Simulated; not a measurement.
# O, a composed functional: a self-consistent calculation at fixed positions

Program: an electronic-structure code (development build), plane waves with its own PAW datasets. The system is an isolated atom, molecule or cluster in a periodic box.

## Input

Lengths are in Å, energies in eV and positions fractional. Keys for the starting density, mixing and convergence are left out.

```yaml
crystal:
  lattice:
    - [10.526384, 0.0, 0.0]
    - [0.0, 10.526384, 0.0]
    - [0.0, 0.0, 10.526384]
  atoms:
    - { symbol: O, position: [0.5, 0.5, 0.5], spin: 2.0 }
kpoints:
  mp_grid: { grid: [1, 1, 1], shift: [0.0, 0.0, 0.0] }
magnetization:
  spin_polarized: true
scf:
  occupations: { method: fermi_dirac }
hamiltonian:
  pseudopotentials: { kind: paw }
  xc: { exchange: r2scan, correlation: pbesol }
basis:
  ecutwfc: 500
```

## Result

- Free energy: -564.3044 eV per cell, -564.3044 eV per atom (its zero depends on the PAW datasets)
- Energy extrapolated to zero smearing: -564.3044 eV per cell
- Valence electrons: 6
- k-points at the start of the run: 1 (the crystal's symmetry wasn't imposed)
- Spin: collinear
- Total spin moment of the cell: about 2.0 μB

Electrons near each atom are the smooth valence density's integral over a sphere (radii in Å: O 0.95). The spheres may overlap, only waves up to 11 Å⁻¹ are summed, and the values aren't ionic charges. The spin moments are the program's own, from other spheres that don't overlap.

| Atom | Electrons | Spin moment, μB |
|---|---|---|
| O 1 | 5.05 | 2.00 |

Long-wave Fourier components of the smooth valence density, as its integral over the cell times exp(-iG·r), in electrons:

| h k l | d, Å | Re | Im |
|---|---|---|---|
| 0 0 1 | 10.526 | -5.81 | 0.00 |
| 0 1 0 | 10.526 | -5.81 | 0.00 |
| 1 0 0 | 10.526 | -5.83 | 0.00 |
| 0 1 1 | 7.443 | 5.67 | 0.00 |
| 0 1 -1 | 7.443 | 5.58 | 0.00 |
| 1 0 1 | 7.443 | 5.65 | 0.00 |
| 1 0 -1 | 7.443 | 5.65 | 0.00 |
| 1 1 0 | 7.443 | 5.65 | 0.00 |
| 1 -1 0 | 7.443 | 5.65 | 0.00 |
| 1 1 1 | 6.077 | -5.52 | 0.00 |
| 1 1 -1 | 6.077 | -5.43 | 0.00 |
| 1 -1 1 | 6.077 | -5.43 | 0.00 |
| 1 -1 -1 | 6.077 | -5.52 | 0.00 |
| 0 0 2 | 5.263 | 5.29 | 0.00 |

This state isn't known to be the ground state.
